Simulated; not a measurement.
# Fe2, a composed functional: a self-consistent calculation at fixed positions

Program: an electronic-structure code (development build), plane waves with its own PAW datasets. The system is an isolated atom, molecule or cluster in a periodic box.

## Input

Lengths are in Å, energies in eV and positions fractional. Keys for the starting density, mixing and convergence are left out.

```yaml
crystal:
  lattice:
    - [9.870465, 0.0, 0.0]
    - [0.0, 11.067466, 0.0]
    - [0.0, 0.0, 14.160142]
  atoms:
    - { symbol: Fe, position: [0.668166, 0.7595, 0.847487] }
    - { symbol: Fe, position: [0.568381, 0.739454, 0.027584] }
kpoints:
  mp_grid: { grid: [1, 1, 1], shift: [0.0, 0.0, 0.0] }
magnetization:
  spin_polarized: false
scf:
  occupations: { method: methfessel_paxton, width: 0.0979 }
  lower_state_search: "off"
hamiltonian:
  pseudopotentials: { kind: paw }
  xc: { exchange: r2scan, correlation: pbe }
basis:
  ecutwfc: 500
```

## Result

- Free energy: -8955.6613 eV per cell, -4477.8306 eV per atom (its zero depends on the PAW datasets)
- Energy extrapolated to zero smearing: -8955.6649 eV per cell
- Valence electrons: 32
- k-points at the start of the run: 1
- Spin: not polarised

Electrons near each atom are the smooth valence density's integral over a sphere (radii in Å: Fe 1.40). The spheres may overlap, only waves up to 11 Å⁻¹ are summed, and the values aren't ionic charges.

| Atom | Electrons |
|---|---|
| Fe 1 | 14.87 |
| Fe 2 | 14.87 |

Long-wave Fourier components of the smooth valence density, as its integral over the cell times exp(-iG·r), in electrons:

| h k l | d, Å | Re | Im |
|---|---|---|---|
| 0 0 1 | 14.160 | 24.6 | 10.2 |
| 0 1 0 | 11.068 | -0.10 | 30.9 |
| 1 0 0 | 9.870 | -21.6 | 19.8 |
| 0 1 1 | 8.720 | -10.3 | 24.7 |
| 0 1 -1 | 8.720 | 9.38 | 22.9 |
| 1 0 1 | 8.097 | -27.5 | 10.1 |
| 1 0 -1 | 8.097 | -8.26 | 17.7 |
| 1 1 0 | 7.367 | -18.8 | -20.6 |
| 1 -1 0 | 7.367 | 19.6 | 21.1 |
| 0 0 2 | 7.080 | 9.26 | 9.25 |
| 1 1 1 | 6.535 | -9.85 | -27.2 |
| 1 1 -1 | 6.535 | -15.9 | -7.47 |
| 1 -1 1 | 6.535 | 9.64 | 26.1 |
| 1 -1 -1 | 6.535 | 18.4 | 8.47 |

This state isn't known to be the ground state.
